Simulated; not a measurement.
# Si2S2Hf2, r2SCAN: a self-consistent calculation at fixed positions

Program: an electronic-structure code (development build), plane waves with its own PAW datasets. The cell is strained, with displaced atoms. It was generated, and needn't be a real material.

## Input

Lengths are in Å, energies in eV and positions fractional. Keys for the starting density, mixing and convergence are left out.

```yaml
crystal:
  lattice:
    - [3.518393, 0.074018, 0.018354]
    - [0.074018, 3.650643, -0.08763]
    - [0.041713, -0.199158, 7.649693]
  atoms:
    - { symbol: Si, position: [0.979538, 0.972294, 0.982655] }
    - { symbol: Si, position: [0.4803, 0.417623, 0.004918] }
    - { symbol: S, position: [0.981444, 0.440329, 0.618285] }
    - { symbol: S, position: [0.502849, 0.024295, 0.381009] }
    - { symbol: Hf, position: [0.068429, 0.40762, 0.303421] }
    - { symbol: Hf, position: [0.588392, 0.076827, 0.726851] }
kpoints:
  mp_grid: { grid: [5, 5, 3], shift: [0.0, 0.0, 0.5] }
magnetization:
  spin_polarized: false
scf:
  occupations: { method: gaussian, width: 0.0874 }
  lower_state_search: "off"
hamiltonian:
  pseudopotentials: { kind: paw }
  xc: r2scan
basis:
  ecutwfc: 500
```

## Result

- Free energy: -34558.7160 eV per cell, -5759.7860 eV per atom (its zero depends on the PAW datasets)
- Energy extrapolated to zero smearing: -34558.7127 eV per cell
- Valence electrons: 72
- k-points at the start of the run: 38
- Spin: not polarised

Electrons near each atom are the smooth valence density's integral over a sphere (radii in Å: Si 1.40, S 1.32, Hf 1.40). The spheres may overlap, only waves up to 11 Å⁻¹ are summed, and the values aren't ionic charges.

| Atom | Electrons |
|---|---|
| Si 1 | 3.69 |
| Si 2 | 3.74 |
| S 3 | 5.91 |
| S 4 | 5.87 |
| Hf 5 | 24.37 |
| Hf 6 | 24.54 |

Long-wave Fourier components of the smooth valence density, as the integral over the cell of the density times exp(-iG·r), in electrons:

| h k l | d, Å | Re | Im |
|---|---|---|---|
| 0 0 1 | 7.642 | -12.5 | 1.36 |
| 0 0 2 | 3.821 | -30.5 | 7.00 |
| 0 1 0 | 3.645 | 1.43 | -22.3 |
| 1 0 0 | 3.516 | 1.06 | 2.61 |
| 0 1 -1 | 3.356 | 3.45 | -21.8 |
| 0 1 1 | 3.227 | 2.08 | 31.9 |
| 1 0 1 | 3.209 | -20.2 | -25.8 |
| 1 0 -1 | 3.179 | 13.7 | 27.3 |
| 0 1 -2 | 2.706 | -5.98 | 21.8 |
| 1 0 2 | 2.603 | 8.26 | 6.00 |
| 1 1 0 | 2.585 | -25.9 | 11.2 |
| 0 1 2 | 2.574 | -0.14 | 5.28 |
| 1 0 -2 | 2.572 | -4.96 | -11.5 |
| 0 0 3 | 2.547 | 22.8 | -5.49 |

This state isn't known to be the ground state.
